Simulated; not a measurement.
# Cu6O14Pr2Ba4, r2SCAN +U: a self-consistent calculation at fixed positions

Program: an electronic-structure code (development build), plane waves with its own PAW datasets. The cell is a slab in vacuum. It was generated, and needn't be a real material.

## Input

Lengths are in Å, energies in eV and positions fractional. Keys for the starting density, mixing and convergence are left out.

```yaml
crystal:
  lattice:
    - [12.081923, 0.0, 0.0]
    - [0.011861, 3.799492, 0.0]
    - [0.0, 0.0, 19.56447]
  atoms:
    - { symbol: Cu, position: [0.718272, 0.993196, 0.119106], spin: 1.0 }
    - { symbol: Cu, position: [0.8057, 0.974633, 0.299672], spin: -1.0 }
    - { symbol: Cu, position: [0.454377, 0.023894, 0.175689], spin: 1.0 }
    - { symbol: Cu, position: [0.34952, 0.979095, 0.003006], spin: -1.0 }
    - { symbol: O, position: [0.086654, 0.014182, 0.153028] }
    - { symbol: O, position: [0.184966, 0.023858, 0.341345] }
    - { symbol: Pr, position: [0.534694, 0.522985, 0.058613], spin: 2.0 }
    - { symbol: Pr, position: [0.634491, 0.509877, 0.240486], spin: -2.0 }
    - { symbol: O, position: [0.699661, 0.49058, 0.130891] }
    - { symbol: O, position: [0.799999, 0.492918, 0.317431] }
    - { symbol: O, position: [0.476115, 0.522143, 0.175631] }
    - { symbol: O, position: [0.568322, 0.466523, 0.35769] }
    - { symbol: O, position: [0.880736, 0.980506, 0.094248] }
    - { symbol: O, position: [0.986007, 0.987186, 0.276015] }
    - { symbol: O, position: [0.188154, 0.037176, 0.030674] }
    - { symbol: O, position: [0.275496, 0.995448, 0.21604] }
    - { symbol: O, position: [0.664054, 0.028425, 0.032324] }
    - { symbol: O, position: [0.753683, 0.955517, 0.219038] }
    - { symbol: O, position: [0.414056, 0.946354, 0.079991] }
    - { symbol: O, position: [0.508147, 0.94355, 0.271767] }
    - { symbol: Ba, position: [0.816543, 0.499115, 0.002419] }
    - { symbol: Ba, position: [0.907544, 0.501, 0.18519] }
    - { symbol: Ba, position: [0.260714, 0.499487, 0.120417] }
    - { symbol: Ba, position: [0.35626, 0.435007, 0.306201] }
    - { symbol: Cu, position: [0.036329, 0.995135, 0.063633], spin: 1.0 }
    - { symbol: Cu, position: [0.135963, 0.983186, 0.246991], spin: -1.0 }
kpoints:
  mp_grid: { grid: [2, 5, 1], shift: [0.0, 0.0, 0.0] }
magnetization:
  spin_polarized: true
scf:
  occupations: { method: methfessel_paxton, width: 0.0227 }
hamiltonian:
  pseudopotentials: { kind: paw }
  xc: r2scan
  hubbard:
    projectors: all-electron-ortho-atomic
    sites:
      - { species: Cu, l: d, u_eff: 2.28 }
      - { species: Pr, l: f, u_eff: 4.68 }
basis:
  ecutwfc: 500
```

## Result

- Free energy: -85499.7411 eV per cell, -3288.4516 eV per atom (its zero depends on the PAW datasets)
- Energy extrapolated to zero smearing: -85499.7409 eV per cell
- Valence electrons: 264
- k-points at the start of the run: 6
- Spin: collinear

Electrons near each atom are the smooth valence density's integral over a sphere (radii in Å: Cu 1.40, O 0.95, Pr 1.40, Ba 1.40). The spheres may overlap, only waves up to 11 Å⁻¹ are summed, and the values aren't ionic charges. The spin moments are the program's own, from other spheres that don't overlap.

| Atom | Electrons | Spin moment, μB |
|---|---|---|
| Cu 1 | 19.63 | 0.51 |
| Cu 2 | 19.46 | -0.47 |
| Cu 3 | 19.24 | 0.45 |
| Cu 4 | 19.11 | -0.03 |
| O 5 | 5.64 | -0.02 |
| O 6 | 5.37 | 0.82 |
| Pr 7 | 10.50 | 1.88 |
| Pr 8 | 10.62 | -1.87 |
| O 9 | 5.79 | 0.11 |
| O 10 | 5.61 | -0.02 |
| O 11 | 5.79 | 0.11 |
| O 12 | 5.31 | 1.17 |
| O 13 | 5.70 | 0.00 |
| O 14 | 5.47 | 0.59 |
| O 15 | 5.58 | 0.00 |
| O 16 | 5.70 | 0.04 |
| O 17 | 5.73 | 0.05 |
| O 18 | 5.89 | -0.01 |
| O 19 | 5.87 | 0.00 |
| O 20 | 5.63 | 0.35 |
| Ba 21 | 7.39 | 0.00 |
| Ba 22 | 7.46 | 0.01 |
| Ba 23 | 7.46 | 0.00 |
| Ba 24 | 7.38 | 0.01 |
| Cu 25 | 18.96 | -0.10 |
| Cu 26 | 19.43 | 0.19 |

Long-wave Fourier components of the smooth valence density, as the integral over the cell of the density times exp(-iG·r), in electrons:

| h k l | d, Å | Re | Im |
|---|---|---|---|
| 0 0 1 | 19.564 | 106 | -178 |
| 1 0 0 | 12.082 | -16.6 | 11.6 |
| 1 0 1 | 10.280 | 3.80 | 3.93 |
| 1 0 -1 | 10.280 | -26.6 | -12.1 |
| 0 0 2 | 9.782 | -37.3 | -73.1 |
| 1 0 2 | 7.603 | -0.51 | -3.32 |
| 1 0 -2 | 7.603 | -6.24 | -23.3 |
| 0 0 3 | 6.521 | 21.6 | -3.31 |
| 2 0 0 | 6.041 | -14.8 | 3.37 |
| 2 0 1 | 5.772 | -3.67 | 15.5 |
| 2 0 -1 | 5.772 | 8.47 | -2.83 |
| 1 0 3 | 5.739 | 15.6 | -1.13 |
| 1 0 -3 | 5.739 | 4.47 | -7.94 |
| 2 0 2 | 5.140 | -2.60 | -3.27 |

This state isn't known to be the ground state. An open f shell has many self-consistent states, and a run often ends in a higher one.
